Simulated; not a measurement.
# Ir8Ho4, PBE: a self-consistent calculation at fixed positions

Program: an electronic-structure code (development build), plane waves with its own PAW datasets. The cell matches entry 1537873 of the Crystallography Open Database, at 1.021 times its volume per atom.

## Input

Lengths are in Å, energies in eV and positions fractional. Keys for the starting density, mixing and convergence are left out.

```yaml
crystal:
  lattice:
    - [0.0, 7.54142237, 7.54142237]
    - [3.77071118, 0.0, 3.77071118]
    - [3.77071118, 3.77071118, 0.0]
  atoms:
    - { symbol: Ir, position: [0.3125, 0.625, 0.625], spin: 1.0 }
    - { symbol: Ir, position: [0.8125, 0.625, 0.625], spin: 1.0 }
    - { symbol: Ir, position: [0.0625, 0.625, 0.625], spin: 1.0 }
    - { symbol: Ir, position: [0.5625, 0.625, 0.625], spin: 1.0 }
    - { symbol: Ir, position: [0.3125, 0.625, 0.125], spin: 1.0 }
    - { symbol: Ir, position: [0.8125, 0.625, 0.125], spin: 1.0 }
    - { symbol: Ir, position: [0.3125, 0.125, 0.625], spin: 1.0 }
    - { symbol: Ir, position: [0.8125, 0.125, 0.625], spin: 1.0 }
    - { symbol: Ho, position: [0.0, 0.0, 0.0], spin: 4.0 }
    - { symbol: Ho, position: [0.5, 0.0, 0.0], spin: 4.0 }
    - { symbol: Ho, position: [0.125, 0.25, 0.25], spin: 4.0 }
    - { symbol: Ho, position: [0.625, 0.25, 0.25], spin: 4.0 }
kpoints:
  mp_grid: { grid: [2, 4, 4], shift: [0.0, 0.0, 0.0] }
magnetization:
  spin_polarized: true
scf:
  occupations: { method: fermi_dirac }
hamiltonian:
  pseudopotentials: { kind: paw }
  xc: pbe
basis:
  ecutwfc: 420
```

## Result

- Free energy: -140768.5083 eV per cell, -11730.7090 eV per atom (its zero depends on the PAW datasets)
- Energy extrapolated to zero smearing: -140768.2416 eV per cell
- Valence electrons: 220
- k-points at the start of the run: 20 (the crystal's symmetry wasn't imposed)
- Spin: collinear

Electrons near each atom are the smooth valence density's integral over a sphere (radii in Å: Ir 1.40, Ho 1.40). The spheres may overlap, only waves up to 11 Å⁻¹ are summed, and the values aren't ionic charges. The spin moments are the program's own, from other spheres that don't overlap.

| Atom | Electrons | Spin moment, μB |
|---|---|---|
| Ir 1 | 16.15 | 0.01 |
| Ir 2 | 16.15 | 0.01 |
| Ir 3 | 16.15 | 0.01 |
| Ir 4 | 16.15 | 0.01 |
| Ir 5 | 16.15 | 0.01 |
| Ir 6 | 16.15 | 0.01 |
| Ir 7 | 16.15 | 0.00 |
| Ir 8 | 16.15 | 0.00 |
| Ho 9 | 18.95 | 3.70 |
| Ho 10 | 18.95 | 3.70 |
| Ho 11 | 18.95 | 3.70 |
| Ho 12 | 18.95 | 3.70 |

Long-wave Fourier components of the smooth valence density, as its integral over the cell times exp(-iG·r), in electrons:

| h k l | d, Å | Re | Im |
|---|---|---|---|
| 2 0 0 | 4.354 | -3.79 | 3.79 |
| 2 1 1 | 4.354 | -3.79 | -3.79 |
| 0 0 1 | 4.354 | -3.79 | 3.78 |
| 0 1 0 | 4.354 | -3.79 | 3.79 |
| 4 1 1 | 2.666 | 49.1 | 0.00 |
| 2 0 -1 | 2.666 | 49.1 | 0.00 |
| 2 -1 0 | 2.666 | 49.1 | 0.00 |
| 0 1 -1 | 2.666 | 49.1 | 0.00 |
| 2 1 2 | 2.666 | 49.1 | 0.00 |
| 2 2 1 | 2.666 | 49.1 | 0.00 |
| 4 0 1 | 2.274 | 41.4 | 41.4 |
| 4 1 0 | 2.274 | 41.4 | 41.4 |
| 4 1 2 | 2.274 | 41.4 | -41.4 |
| 4 2 1 | 2.274 | 41.4 | -41.4 |

This state isn't known to be the ground state. An open f shell has many self-consistent states, and a run often ends in a higher one.
